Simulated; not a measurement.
# Ba3Ir3O9, PBE +U: a self-consistent calculation at fixed positions

Program: an electronic-structure code (development build), plane waves with its own PAW datasets. The cell is a known structure type with other elements put in, then strained and with its atoms displaced. It was generated, and needn't be a real material.

## Input

Lengths are in Å, energies in eV and positions fractional. Keys for the starting density, mixing and convergence are left out.

```yaml
crystal:
  lattice:
    - [2.895047, 5.01227, -0.005482]
    - [-2.895245, 5.012384, -0.00591]
    - [0.000602, -3.349788, 7.246917]
  atoms:
    - { symbol: Ba, position: [0.010017, 0.986683, 0.999871] }
    - { symbol: Ir, position: [0.511735, 0.465584, 0.494476] }
    - { symbol: Ba, position: [0.224166, 0.231837, 0.653485] }
    - { symbol: Ba, position: [0.77964, 0.755539, 0.33465] }
    - { symbol: O, position: [0.464168, 0.50014, 0.971307] }
    - { symbol: O, position: [0.002612, 0.494749, 0.9974] }
    - { symbol: O, position: [0.49323, 0.00488, 0.01131] }
    - { symbol: Ir, position: [0.371591, 0.366195, 0.100406] }
    - { symbol: Ir, position: [0.665114, 0.64281, 0.921226] }
    - { symbol: O, position: [0.719988, 0.206159, 0.67742] }
    - { symbol: O, position: [0.716662, 0.724792, 0.662731] }
    - { symbol: O, position: [0.249672, 0.729487, 0.669846] }
    - { symbol: O, position: [0.253055, 0.817928, 0.337976] }
    - { symbol: O, position: [0.836582, 0.247788, 0.369085] }
    - { symbol: O, position: [0.281829, 0.258997, 0.331229] }
kpoints:
  mp_grid: { grid: [4, 4, 3], shift: [0.5, 0.5, 0.5] }
magnetization:
  spin_polarized: false
scf:
  occupations: { method: methfessel_paxton, width: 0.0186 }
  lower_state_search: "off"
hamiltonian:
  pseudopotentials: { kind: paw }
  xc: pbe
  hubbard:
    projectors: all-electron-ortho-atomic
    sites: [{ species: Ir, l: d, u_eff: 3.08 }]
basis:
  ecutwfc: 420
```

## Result

- Free energy: -58746.5388 eV per cell, -3916.4359 eV per atom (its zero depends on the PAW datasets)
- Energy extrapolated to zero smearing: -58746.5388 eV per cell
- Valence electrons: 135
- k-points at the start of the run: 24
- Spin: not polarised

Electrons near each atom are the smooth valence density's integral over a sphere (radii in Å: Ba 1.40, Ir 1.40, O 0.95). The spheres may overlap, only waves up to 11 Å⁻¹ are summed, and the values aren't ionic charges.

| Atom | Electrons |
|---|---|
| Ba 1 | 7.39 |
| Ir 2 | 16.09 |
| Ba 3 | 7.43 |
| Ba 4 | 7.40 |
| O 5 | 5.84 |
| O 6 | 6.09 |
| O 7 | 5.97 |
| Ir 8 | 16.89 |
| Ir 9 | 17.19 |
| O 10 | 5.53 |
| O 11 | 5.52 |
| O 12 | 5.54 |
| O 13 | 5.47 |
| O 14 | 5.54 |
| O 15 | 5.58 |

Eigenvalues of the Hubbard occupation matrices (for one spin):

- Ir 2 5d: 0.46 0.47 0.81 0.91 0.94
- Ir 8 5d: 0.48 0.49 0.86 0.92 0.93
- Ir 9 5d: 0.49 0.51 0.80 0.90 0.94

Long-wave Fourier components of the smooth valence density, as its integral over the cell times exp(-iG·r), in electrons:

| h k l | d, Å | Re | Im |
|---|---|---|---|
| 0 0 1 | 7.243 | 8.57 | -0.86 |
| 1 1 -1 | 4.886 | -28.7 | 0.24 |
| 1 0 0 | 4.884 | -26.9 | -0.03 |
| 0 1 0 | 4.884 | -26.8 | -2.55 |
| 0 1 -1 | 4.555 | 7.40 | 6.12 |
| 1 0 -1 | 4.554 | 10.4 | 0.51 |
| 1 1 0 | 4.547 | 5.63 | 1.04 |
| 1 1 -2 | 3.688 | -12.3 | -1.67 |
| 1 0 1 | 3.683 | -12.5 | -1.21 |
| 0 1 1 | 3.682 | -12.6 | 3.44 |
| 0 0 2 | 3.622 | 22.8 | 1.37 |
| 0 1 -2 | 3.286 | -5.51 | -1.00 |
| 1 0 -2 | 3.286 | -1.40 | -0.79 |
| 1 1 1 | 3.280 | -6.78 | 2.33 |

This state isn't known to be the ground state.
